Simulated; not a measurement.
# Rb2Li2Cr2H7, PBE: a self-consistent calculation at fixed positions

Program: an electronic-structure code (development build), plane waves with its own PAW datasets. The cell is a crystal's, with a point defect. It was generated, and needn't be a real material.

## Input

Lengths are in Å, energies in eV and positions fractional. Keys for the starting density, mixing and convergence are left out.

```yaml
crystal:
  lattice:
    - [5.64172, -0.169056, 0.071601]
    - [-2.967267, 4.743291, -0.035648]
    - [0.120158, 0.000296, 9.079647]
  atoms:
    - { symbol: Rb, position: [0.011239, 0.980208, 0.995138] }
    - { symbol: Rb, position: [0.010105, 0.015751, 0.503394] }
    - { symbol: Li, position: [0.320612, 0.617561, 0.175848] }
    - { symbol: Li, position: [0.68951, 0.299254, 0.681201] }
    - { symbol: Cr, position: [0.351601, 0.665141, 0.802894] }
    - { symbol: Cr, position: [0.694581, 0.353148, 0.298779] }
    - { symbol: H, position: [0.350034, 0.709201, 0.955278] }
    - { symbol: H, position: [0.66667, 0.344948, 0.461697] }
    - { symbol: H, position: [0.447826, 0.369964, 0.235018] }
    - { symbol: H, position: [0.643642, 0.023373, 0.241211] }
    - { symbol: H, position: [0.961846, 0.622584, 0.243777] }
    - { symbol: H, position: [0.370235, 0.389112, 0.724079] }
    - { symbol: H, position: [0.025859, 0.694513, 0.741923] }
kpoints:
  mp_grid: { grid: [4, 4, 2], shift: [0.0, 0.5, 0.0] }
magnetization:
  spin_polarized: true
scf:
  occupations: { method: fermi_dirac }
hamiltonian:
  pseudopotentials: { kind: paw }
  xc: pbe
basis:
  ecutwfc: 420
```

## Result

- Free energy: -13807.1180 eV per cell, -1062.0860 eV per atom (its zero depends on the PAW datasets)
- Energy extrapolated to zero smearing: -13807.0341 eV per cell
- Valence electrons: 59
- k-points at the start of the run: 16
- Spin: collinear
- Total spin moment of the cell: about 0.9 μB

Electrons near each atom are the smooth valence density's integral over a sphere (radii in Å: Rb 1.40, Li 1.40, Cr 1.40, H 0.66). The spheres may overlap, only waves up to 11 Å⁻¹ are summed, and the values aren't ionic charges. The spin moments are the program's own, from other spheres that don't overlap.

| Atom | Electrons | Spin moment, μB |
|---|---|---|
| Rb 1 | 7.46 | 0.02 |
| Rb 2 | 7.45 | -0.01 |
| Li 3 | 2.51 | -0.01 |
| Li 4 | 2.46 | 0.01 |
| Cr 5 | 13.31 | 2.06 |
| Cr 6 | 13.70 | -1.89 |
| H 7 | 0.81 | -0.01 |
| H 8 | 0.77 | 0.01 |
| H 9 | 0.72 | 0.01 |
| H 10 | 0.65 | 0.02 |
| H 11 | 0.75 | 0.01 |
| H 12 | 0.66 | -0.01 |
| H 13 | 0.61 | -0.02 |

Long-wave Fourier components of the smooth valence density, as its integral over the cell times exp(-iG·r), in electrons:

| h k l | d, Å | Re | Im |
|---|---|---|---|
| 0 0 1 | 9.077 | 0.38 | -0.64 |
| 1 -1 0 | 4.955 | -1.53 | -0.84 |
| 1 0 0 | 4.692 | -1.55 | 0.66 |
| 0 1 0 | 4.652 | -5.12 | 0.62 |
| 0 0 2 | 4.539 | -11.9 | 10.5 |
| 1 -1 1 | 4.390 | -15.5 | 9.76 |
| 1 -1 -1 | 4.309 | 16.2 | 6.07 |
| 1 0 1 | 4.207 | 15.6 | -10.6 |
| 0 1 1 | 4.142 | -15.0 | 11.7 |
| 0 1 -1 | 4.138 | 15.3 | 8.68 |
| 1 0 -1 | 4.131 | -18.0 | -7.69 |
| 1 -1 2 | 3.384 | 17.0 | -5.02 |
| 1 -1 -2 | 3.310 | 17.5 | 4.17 |
| 1 0 2 | 3.299 | 16.4 | -6.43 |

This state isn't known to be the ground state.
